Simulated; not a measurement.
# Tl3Se3AsSb, PBE: a self-consistent calculation at fixed positions

Program: an electronic-structure code (development build), plane waves with its own PAW datasets. The cell is a crystal's, with a point defect. It was generated, and needn't be a real material.

## Input

Lengths are in Å, energies in eV and positions fractional. Keys for the starting density, mixing and convergence are left out.

```yaml
crystal:
  lattice:
    - [5.142142, 3.030085, 2.56597]
    - [-5.137913, 3.176567, 2.380647]
    - [0.128971, -6.296061, 2.581025]
  atoms:
    - { symbol: Tl, position: [0.213256, 0.202135, 0.596616] }
    - { symbol: Tl, position: [0.576423, 0.211987, 0.192925] }
    - { symbol: Tl, position: [0.194114, 0.58067, 0.208054] }
    - { symbol: Se, position: [0.660497, 0.651289, 0.063964] }
    - { symbol: Se, position: [0.019401, 0.644013, 0.6368] }
    - { symbol: Se, position: [0.649886, 0.02827, 0.642901] }
    - { symbol: As, position: [0.735077, 0.744156, 0.737678] }
    - { symbol: Sb, position: [0.977591, 0.104955, 0.109267] }
kpoints:
  mp_grid: { grid: [3, 3, 3], shift: [0.0, 0.0, 0.0] }
magnetization:
  spin_polarized: false
scf:
  occupations: { method: fermi_dirac }
  lower_state_search: "off"
hamiltonian:
  pseudopotentials: { kind: paw }
  xc: pbe
basis:
  ecutwfc: 420
```

## Result

- Free energy: -62079.5444 eV per cell, -7759.9430 eV per atom (its zero depends on the PAW datasets)
- Energy extrapolated to zero smearing: -62079.4646 eV per cell
- Valence electrons: 117
- k-points at the start of the run: 14
- Spin: not polarised

Electrons near each atom are the smooth valence density's integral over a sphere (radii in Å: Tl 1.40, Se 1.40, As 1.40, Sb 1.40). The spheres may overlap, only waves up to 11 Å⁻¹ are summed, and the values aren't ionic charges.

| Atom | Electrons |
|---|---|
| Tl 1 | 11.16 |
| Tl 2 | 11.19 |
| Tl 3 | 11.18 |
| Se 4 | 14.83 |
| Se 5 | 14.98 |
| Se 6 | 14.98 |
| As 7 | 14.27 |
| Sb 8 | 13.13 |

Long-wave Fourier components of the smooth valence density, as its integral over the cell times exp(-iG·r), in electrons:

| h k l | d, Å | Re | Im |
|---|---|---|---|
| 0 0 1 | 5.938 | 1.51 | 7.26 |
| 1 0 0 | 5.806 | 6.11 | 21.3 |
| 0 1 0 | 5.686 | 2.79 | 10.4 |
| 0 1 -1 | 5.413 | 11.7 | -5.05 |
| 1 0 -1 | 5.284 | 8.13 | 8.05 |
| 1 -1 0 | 5.136 | 10.9 | 6.68 |
| 1 -1 1 | 3.974 | 20.7 | 10.0 |
| 1 1 -1 | 3.945 | 23.3 | 12.2 |
| 1 -1 -1 | 3.801 | 13.3 | 0.70 |
| 1 0 1 | 3.530 | -16.7 | 13.9 |
| 1 1 0 | 3.465 | -21.7 | 14.9 |
| 0 1 1 | 3.441 | -21.3 | 10.1 |
| 0 1 -2 | 3.261 | 0.99 | 0.40 |
| 1 0 -2 | 3.183 | -7.59 | 3.49 |

This state isn't known to be the ground state.
